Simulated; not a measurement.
# Ba3Bi3Na3, PBE: a self-consistent calculation at fixed positions

Program: an electronic-structure code (development build), plane waves with its own PAW datasets. The cell matches entry 1535327 of the Crystallography Open Database, at 1.037 times its volume per atom.

## Input

Lengths are in Å, energies in eV and positions fractional. Keys for the starting density, mixing and convergence are left out.

```yaml
crystal:
  lattice:
    - [4.347634, 7.530319, 0.0]
    - [-4.347634, 7.530319, 0.0]
    - [0.0, 0.0, 5.152789]
  atoms:
    - { symbol: Ba, position: [0.4195, 0.5805, 0.0] }
    - { symbol: Ba, position: [0.5805, 0.0, 0.0] }
    - { symbol: Ba, position: [0.0, 0.4195, 0.0] }
    - { symbol: Bi, position: [0.0, 0.0, 0.0] }
    - { symbol: Na, position: [0.241, 0.0, 0.5] }
    - { symbol: Na, position: [0.0, 0.759, 0.5] }
    - { symbol: Na, position: [0.759, 0.241, 0.5] }
    - { symbol: Bi, position: [0.6667, 0.6666, 0.5] }
    - { symbol: Bi, position: [0.3333, 0.3334, 0.5] }
kpoints:
  mp_grid: { grid: [3, 3, 4], shift: [0.0, 0.0, 0.0] }
magnetization:
  spin_polarized: false
scf:
  occupations: { method: fermi_dirac }
  lower_state_search: "off"
hamiltonian:
  pseudopotentials: { kind: paw }
  xc: pbe
basis:
  ecutwfc: 420
```

## Result

- Free energy: -59504.6131 eV per cell, -6611.6237 eV per atom (its zero depends on the PAW datasets)
- Energy extrapolated to zero smearing: -59504.6073 eV per cell
- Valence electrons: 102
- k-points at the start of the run: 12
- Spin: not polarised

Electrons near each atom are the smooth valence density's integral over a sphere (radii in Å: Ba 1.40, Bi 1.40, Na 1.40). The spheres may overlap, only waves up to 11 Å⁻¹ are summed, and the values aren't ionic charges.

| Atom | Electrons |
|---|---|
| Ba 1 | 7.35 |
| Ba 2 | 7.35 |
| Ba 3 | 7.35 |
| Bi 4 | 12.93 |
| Na 5 | 8.26 |
| Na 6 | 8.26 |
| Na 7 | 8.26 |
| Bi 8 | 12.95 |
| Bi 9 | 12.95 |

Long-wave Fourier components of the smooth valence density, as its integral over the cell times exp(-iG·r), in electrons:

| h k l | d, Å | Re | Im |
|---|---|---|---|
| 0 1 0 | 7.530 | 3.23 | 0.00 |
| 1 1 0 | 7.530 | 3.24 | 0.00 |
| 1 0 0 | 7.530 | 3.24 | 0.00 |
| 0 0 1 | 5.153 | -16.0 | 0.00 |
| 1 2 0 | 4.348 | 19.4 | -3.91 |
| 1 -1 0 | 4.348 | 19.4 | -3.91 |
| 2 1 0 | 4.348 | 19.4 | 3.91 |
| 0 1 1 | 4.253 | 9.11 | 0.00 |
| 0 1 -1 | 4.253 | 9.11 | 0.00 |
| 1 0 1 | 4.253 | 9.09 | 0.00 |
| 1 0 -1 | 4.253 | 9.09 | 0.00 |
| 1 1 1 | 4.253 | 9.09 | 0.00 |
| 1 1 -1 | 4.253 | 9.09 | 0.00 |
| 0 2 0 | 3.765 | 2.79 | 0.00 |

This state isn't known to be the ground state.
